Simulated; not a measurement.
# As2I6, PBE: a self-consistent calculation at fixed positions

Program: an electronic-structure code (development build), plane waves with its own PAW datasets. The cell is strained, with displaced atoms. It was generated, and needn't be a real material.

## Input

Lengths are in Å, energies in eV and positions fractional. Keys for the starting density, mixing and convergence are left out.

```yaml
crystal:
  lattice:
    - [3.454796, 6.427837, 0.185579]
    - [-3.706392, 6.573096, 0.025584]
    - [0.24247, -4.212789, 6.731513]
  atoms:
    - { symbol: As, position: [0.210213, 0.220075, 0.61104] }
    - { symbol: As, position: [0.792531, 0.81032, 0.413645] }
    - { symbol: I, position: [0.485759, 0.063103, 0.260612] }
    - { symbol: I, position: [0.757646, 0.438959, 0.268443] }
    - { symbol: I, position: [0.041224, 0.80274, 0.238441] }
    - { symbol: I, position: [0.56623, 0.963748, 0.790289] }
    - { symbol: I, position: [0.253878, 0.538568, 0.750369] }
    - { symbol: I, position: [0.942797, 0.221504, 0.780642] }
kpoints:
  mp_grid: { grid: [3, 3, 3], shift: [0.0, 0.0, 0.0] }
magnetization:
  spin_polarized: false
scf:
  occupations: { method: fermi_dirac }
  lower_state_search: "off"
hamiltonian:
  pseudopotentials: { kind: paw }
  xc: pbe
basis:
  ecutwfc: 420
```

## Result

- Free energy: -54789.3557 eV per cell, -6848.6695 eV per atom (its zero depends on the PAW datasets)
- Energy extrapolated to zero smearing: -54789.3555 eV per cell
- Valence electrons: 132
- k-points at the start of the run: 14
- Spin: not polarised

Electrons near each atom are the smooth valence density's integral over a sphere (radii in Å: As 1.40, I 1.40). The spheres may overlap, only waves up to 11 Å⁻¹ are summed, and the values aren't ionic charges.

| Atom | Electrons |
|---|---|
| As 1 | 14.09 |
| As 2 | 14.02 |
| I 3 | 15.20 |
| I 4 | 15.08 |
| I 5 | 15.07 |
| I 6 | 15.09 |
| I 7 | 15.24 |
| I 8 | 15.03 |

Long-wave Fourier components of the smooth valence density, as its integral over the cell times exp(-iG·r), in electrons:

| h k l | d, Å | Re | Im |
|---|---|---|---|
| 0 0 1 | 6.794 | -17.0 | 1.13 |
| 1 1 -1 | 6.125 | 10.8 | 1.98 |
| 0 1 0 | 6.043 | 14.7 | -5.61 |
| 1 0 0 | 5.991 | 7.08 | 6.01 |
| 1 1 0 | 5.566 | -25.9 | 9.08 |
| 0 1 -1 | 5.465 | -25.3 | 2.85 |
| 1 0 -1 | 5.143 | -30.9 | -0.64 |
| 1 0 1 | 4.040 | 20.4 | -0.37 |
| 1 1 -2 | 3.941 | 0.66 | -1.23 |
| 0 1 1 | 3.934 | 20.2 | -3.35 |
| 1 2 -1 | 3.772 | -26.3 | -3.24 |
| 2 1 -1 | 3.638 | -0.72 | -1.77 |
| 1 -1 0 | 3.576 | -6.10 | 4.06 |
| 1 1 1 | 3.509 | 19.0 | -4.87 |

This state isn't known to be the ground state.
